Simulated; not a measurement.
# B2Ru3Sm, r2SCAN +U: a self-consistent calculation at fixed positions

Program: an electronic-structure code (development build), plane waves with its own PAW datasets. The cell matches entry 1510820 of the Crystallography Open Database, at 0.981 times its volume per atom.

## Input

Lengths are in Å, energies in eV and positions fractional. Keys for the starting density, mixing and convergence are left out.

```yaml
crystal:
  lattice:
    - [5.500517, 0.0, 0.0]
    - [-2.750259, 4.763591, 0.0]
    - [0.0, 0.0, 2.977791]
  atoms:
    - { symbol: B, position: [0.3333, 0.6667, 0.0] }
    - { symbol: B, position: [0.6666, 0.3333, 0.0] }
    - { symbol: Ru, position: [0.5, 0.0, 0.5], spin: -2.0 }
    - { symbol: Ru, position: [0.5, 0.5, 0.5], spin: -2.0 }
    - { symbol: Ru, position: [0.0, 0.5, 0.5], spin: -2.0 }
    - { symbol: Sm, position: [0.0, 0.0, 0.0], spin: 5.0 }
kpoints:
  mp_grid: { grid: [4, 4, 6], shift: [0.0, 0.0, 0.5] }
magnetization:
  spin_polarized: true
  magnetic_field: -136.81
scf:
  occupations: { method: methfessel_paxton, width: 0.2418 }
hamiltonian:
  pseudopotentials: { kind: paw }
  xc: r2scan
  hubbard:
    projectors: all-electron-ortho-atomic
    sites:
      - { species: Ru, l: d, u_eff: 3.56 }
      - { species: Sm, l: f, u_eff: 5.63 }
basis:
  ecutwfc: 500
```

## Result

- Free energy: -26235.1062 eV per cell, -4372.5177 eV per atom (its zero depends on the PAW datasets)
- Energy extrapolated to zero smearing: -26235.1107 eV per cell
- Valence electrons: 70
- k-points at the start of the run: 48 (the crystal's symmetry wasn't imposed)
- Spin: collinear
- Total spin moment of the cell: about -3.4 μB

Electrons near each atom are the smooth valence density's integral over a sphere (radii in Å: B 1.15, Ru 1.40, Sm 1.40). The spheres may overlap, only waves up to 11 Å⁻¹ are summed, and the values aren't ionic charges. The spin moments are the program's own, from other spheres that don't overlap.

| Atom | Electrons | Spin moment, μB |
|---|---|---|
| B 1 | 3.19 | -0.06 |
| B 2 | 3.19 | -0.06 |
| Ru 3 | 15.66 | 0.41 |
| Ru 4 | 15.60 | 0.87 |
| Ru 5 | 15.65 | 0.46 |
| Sm 6 | 13.72 | -5.21 |

Long-wave Fourier components of the smooth valence density, as its integral over the cell times exp(-iG·r), in electrons:

| h k l | d, Å | Re | Im |
|---|---|---|---|
| 0 1 0 | 4.764 | -3.10 | 0.00 |
| 1 -1 0 | 4.764 | -3.25 | 0.00 |
| 1 0 0 | 4.764 | -3.11 | 0.00 |
| 0 0 1 | 2.978 | -17.7 | 0.00 |
| 1 -2 0 | 2.750 | 1.09 | 0.00 |
| 1 1 0 | 2.750 | 1.05 | 0.00 |
| 2 -1 0 | 2.750 | 1.09 | 0.00 |
| 0 1 1 | 2.525 | 14.1 | 0.00 |
| 0 1 -1 | 2.525 | 14.2 | 0.00 |
| 1 -1 1 | 2.525 | 14.1 | 0.00 |
| 1 -1 -1 | 2.525 | 14.1 | 0.00 |
| 1 0 1 | 2.525 | 14.1 | 0.00 |
| 1 0 -1 | 2.525 | 14.2 | 0.00 |
| 0 2 0 | 2.382 | 28.2 | 0.00 |

This state isn't known to be the ground state. An open f shell has many self-consistent states, and a run often ends in a higher one.
